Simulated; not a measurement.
# Pt2Na6, PBE: a self-consistent calculation at fixed positions

Program: an electronic-structure code (development build), plane waves with its own PAW datasets. The cell is a known structure type with other elements put in, at an estimated volume. It was generated, and needn't be a real material.

## Input

Lengths are in Å, energies in eV and positions fractional. Keys for the starting density, mixing and convergence are left out.

```yaml
crystal:
  lattice:
    - [4.814472, 0.0, 0.0]
    - [-2.407236, 4.169456, 0.0]
    - [0.0, 0.0, 8.511506]
  atoms:
    - { symbol: Pt, position: [0.3333, 0.6667, 0.25] }
    - { symbol: Pt, position: [0.6666, 0.3333, 0.75] }
    - { symbol: Na, position: [0.0, 0.0, 0.25] }
    - { symbol: Na, position: [0.0, 0.0, 0.75] }
    - { symbol: Na, position: [0.3333, 0.6667, 0.583] }
    - { symbol: Na, position: [0.6666, 0.3333, 0.083] }
    - { symbol: Na, position: [0.3333, 0.6667, 0.917] }
    - { symbol: Na, position: [0.6667, 0.3334, 0.417] }
kpoints:
  mp_grid: { grid: [4, 4, 2], shift: [0.0, 0.0, 0.5] }
magnetization:
  spin_polarized: false
scf:
  occupations: { method: fermi_dirac, width: 0.013 }
  lower_state_search: "off"
hamiltonian:
  pseudopotentials: { kind: paw }
  xc: pbe
basis:
  ecutwfc: 420
```

## Result

- Free energy: -33964.5922 eV per cell, -4245.5740 eV per atom (its zero depends on the PAW datasets)
- Energy extrapolated to zero smearing: -33964.5874 eV per cell
- Valence electrons: 90
- k-points at the start of the run: 16
- Spin: not polarised

Electrons near each atom are the smooth valence density's integral over a sphere (radii in Å: Pt 1.40, Na 1.40). The spheres may overlap, only waves up to 11 Å⁻¹ are summed, and the values aren't ionic charges.

| Atom | Electrons |
|---|---|
| Pt 1 | 16.95 |
| Pt 2 | 16.95 |
| Na 3 | 8.45 |
| Na 4 | 8.45 |
| Na 5 | 8.39 |
| Na 6 | 8.39 |
| Na 7 | 8.39 |
| Na 8 | 8.39 |

Long-wave Fourier components of the smooth valence density, as its integral over the cell times exp(-iG·r), in electrons:

| h k l | d, Å | Re | Im |
|---|---|---|---|
| 0 0 2 | 4.256 | -28.0 | 0.00 |
| 0 1 0 | 4.170 | -13.9 | 0.00 |
| 1 0 0 | 4.170 | -13.9 | -0.01 |
| 1 -1 0 | 4.170 | -13.9 | -0.01 |
| 0 1 1 | 3.744 | 10.2 | 0.00 |
| 0 1 -1 | 3.744 | -10.2 | 0.00 |
| 1 0 1 | 3.744 | -10.2 | -0.01 |
| 1 0 -1 | 3.744 | 10.1 | 0.00 |
| 1 -1 1 | 3.744 | 10.2 | 0.00 |
| 1 -1 -1 | 3.744 | -10.2 | 0.00 |
| 0 1 2 | 2.978 | -9.14 | 0.00 |
| 0 1 -2 | 2.978 | -9.14 | 0.00 |
| 1 0 2 | 2.978 | -9.14 | 0.01 |
| 1 0 -2 | 2.978 | -9.13 | 0.00 |

This state isn't known to be the ground state.
